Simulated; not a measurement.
# Sc2Rh2, a composed functional: a self-consistent calculation at fixed positions

Program: an electronic-structure code (development build), plane waves with its own PAW datasets. The cell is strained, with displaced atoms. It was generated, and needn't be a real material.

## Input

Lengths are in Å, energies in eV and positions fractional. Keys for the starting density, mixing and convergence are left out.

```yaml
crystal:
  lattice:
    - [3.157957, 0.03866, -3.210622]
    - [0.042158, 3.153715, 0.003498]
    - [3.150258, 0.045657, 3.202923]
  atoms:
    - { symbol: Sc, position: [0.009798, 0.501089, 0.516008] }
    - { symbol: Sc, position: [0.52377, 0.529664, 0.002303] }
    - { symbol: Rh, position: [0.00287, 0.05721, 0.989664], spin: 1.0 }
    - { symbol: Rh, position: [0.514748, 0.01592, 0.458172], spin: -1.0 }
kpoints:
  mp_grid: { grid: [2, 3, 2], shift: [0, 0, 0] }
magnetization:
  spin_polarized: true
scf:
  occupations: { method: fermi_dirac }
hamiltonian:
  pseudopotentials: { kind: paw }
  xc:
    exchange: pbe
    correlation: pbe
    exx: [{ coeff: 0.327, omega: 0.858 }, { coeff: 0.127 }]
basis:
  ecutwfc: 420
```

## Result

The hybrid ran on the mesh above. Its free energy and density were then corrected to a 4×6×4 mesh, by adding the change that a PBE run showed between the two meshes.

- Free energy: -17087.5776 eV per cell, -4271.8944 eV per atom (its zero depends on the PAW datasets)
- Valence electrons: 56
- k-points at the start of the run: 8
- Spin: collinear
- Total spin moment of the cell: about 0.1 μB

Electrons near each atom are the smooth valence density's integral over a sphere (radii in Å: Sc 1.40, Rh 1.40). The spheres may overlap, only waves up to 11 Å⁻¹ are summed, and the values aren't ionic charges. The spin moments are the program's own, from other spheres that don't overlap.

| Atom | Electrons | Spin moment, μB |
|---|---|---|
| Sc 1 | 9.79 | 0.00 |
| Sc 2 | 9.82 | 0.03 |
| Rh 3 | 16.46 | 0.00 |
| Rh 4 | 16.46 | -0.01 |

Long-wave Fourier components of the smooth valence density, as the integral over the cell of the density times exp(-iG·r), in electrons:

| h k l | d, Å | Re | Im |
|---|---|---|---|
| 1 0 0 | 4.502 | 0.13 | 1.76 |
| 0 0 1 | 4.491 | 0.48 | -1.99 |
| 1 0 -1 | 3.207 | 8.72 | -4.28 |
| 1 0 1 | 3.153 | 9.27 | 4.60 |
| 0 1 0 | 3.153 | 8.69 | -3.84 |
| 0 1 1 | 2.606 | -0.21 | -3.73 |
| 1 1 0 | 2.604 | -0.79 | -3.12 |
| 1 -1 0 | 2.562 | -0.54 | 3.53 |
| 0 1 -1 | 2.556 | -0.19 | 0.88 |
| 1 1 1 | 2.260 | 24.5 | -4.28 |
| 2 0 0 | 2.251 | 24.7 | -3.69 |
| 1 -1 -1 | 2.251 | 24.5 | 0.62 |
| 1 1 -1 | 2.246 | 23.2 | -8.13 |
| 0 0 2 | 2.246 | 23.8 | 3.90 |

This state isn't known to be the ground state. The atoms' spin moments are those before the correction to the finer mesh.
